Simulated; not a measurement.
# Gd2Mn6, PBE +U: a self-consistent calculation at fixed positions

Program: an electronic-structure code (development build), plane waves with its own PAW datasets. The cell is a known structure type with other elements put in, at an estimated volume. It was generated, and needn't be a real material.

## Input

Lengths are in Å, energies in eV and positions fractional. Keys for the starting density, mixing and convergence are left out.

```yaml
crystal:
  lattice:
    - [4.0748103, 0.0, 4.0748103]
    - [0.0, 4.0748103, 0.0]
    - [4.0748103, 0.0, -4.0748103]
  atoms:
    - { symbol: Gd, position: [0.0, 0.0, 0.0] }
    - { symbol: Gd, position: [0.5, 0.0, 0.5] }
    - { symbol: Mn, position: [0.25, 0.5, 0.75] }
    - { symbol: Mn, position: [0.75, 0.5, 0.25] }
    - { symbol: Mn, position: [0.0, 0.0, 0.5] }
    - { symbol: Mn, position: [0.5, 0.0, 0.0] }
    - { symbol: Mn, position: [0.25, 0.5, 0.25] }
    - { symbol: Mn, position: [0.75, 0.5, 0.75] }
kpoints:
  mp_grid: { grid: [3, 5, 3], shift: [0.5, 0.0, 0.5] }
magnetization:
  spin_polarized: true
scf:
  occupations: { method: fermi_dirac }
hamiltonian:
  pseudopotentials: { kind: paw }
  xc: pbe
  hubbard:
    projectors: all-electron-ortho-atomic
    sites:
      - { species: Gd, l: f, u_eff: 4.44 }
      - { species: Mn, l: d, u_eff: 1.78 }
basis:
  ecutwfc: 420
```

## Result

- Free energy: -42048.3274 eV per cell, -5256.0409 eV per atom (its zero depends on the PAW datasets)
- Energy extrapolated to zero smearing: -42048.2379 eV per cell
- Valence electrons: 126
- k-points at the start of the run: 9
- Spin: collinear
- Total spin moment of the cell: about 5.6 μB

Electrons near each atom are the smooth valence density's integral over a sphere (radii in Å: Gd 1.40, Mn 1.40). The spheres may overlap, only waves up to 11 Å⁻¹ are summed, and the values aren't ionic charges. The spin moments are the program's own, from other spheres that don't overlap.

| Atom | Electrons | Spin moment, μB |
|---|---|---|
| Gd 1 | 16.08 | -7.39 |
| Gd 2 | 16.08 | -7.39 |
| Mn 3 | 14.29 | 3.54 |
| Mn 4 | 14.29 | 3.54 |
| Mn 5 | 14.29 | 3.53 |
| Mn 6 | 14.29 | 3.53 |
| Mn 7 | 14.29 | 3.54 |
| Mn 8 | 14.29 | 3.54 |

Long-wave Fourier components of the smooth valence density, as its integral over the cell times exp(-iG·r), in electrons:

| h k l | d, Å | Re | Im |
|---|---|---|---|
| 0 1 0 | 4.075 | 1.80 | 0.00 |
| 1 0 1 | 4.075 | 1.81 | 0.00 |
| 1 0 -1 | 4.075 | 1.81 | 0.00 |
| 0 0 2 | 2.881 | -0.09 | 0.00 |
| 1 1 1 | 2.881 | -0.10 | 0.00 |
| 1 1 -1 | 2.881 | -0.10 | 0.00 |
| 1 -1 1 | 2.881 | -0.10 | 0.00 |
| 1 -1 -1 | 2.881 | -0.10 | 0.00 |
| 2 0 0 | 2.881 | -0.09 | 0.00 |
| 0 1 2 | 2.353 | 68.3 | 0.00 |
| 0 1 -2 | 2.353 | 68.3 | 0.00 |
| 2 1 0 | 2.353 | 68.3 | 0.00 |
| 2 -1 0 | 2.353 | 68.3 | 0.00 |
| 0 2 0 | 2.037 | 59.1 | 0.00 |

This state isn't known to be the ground state.
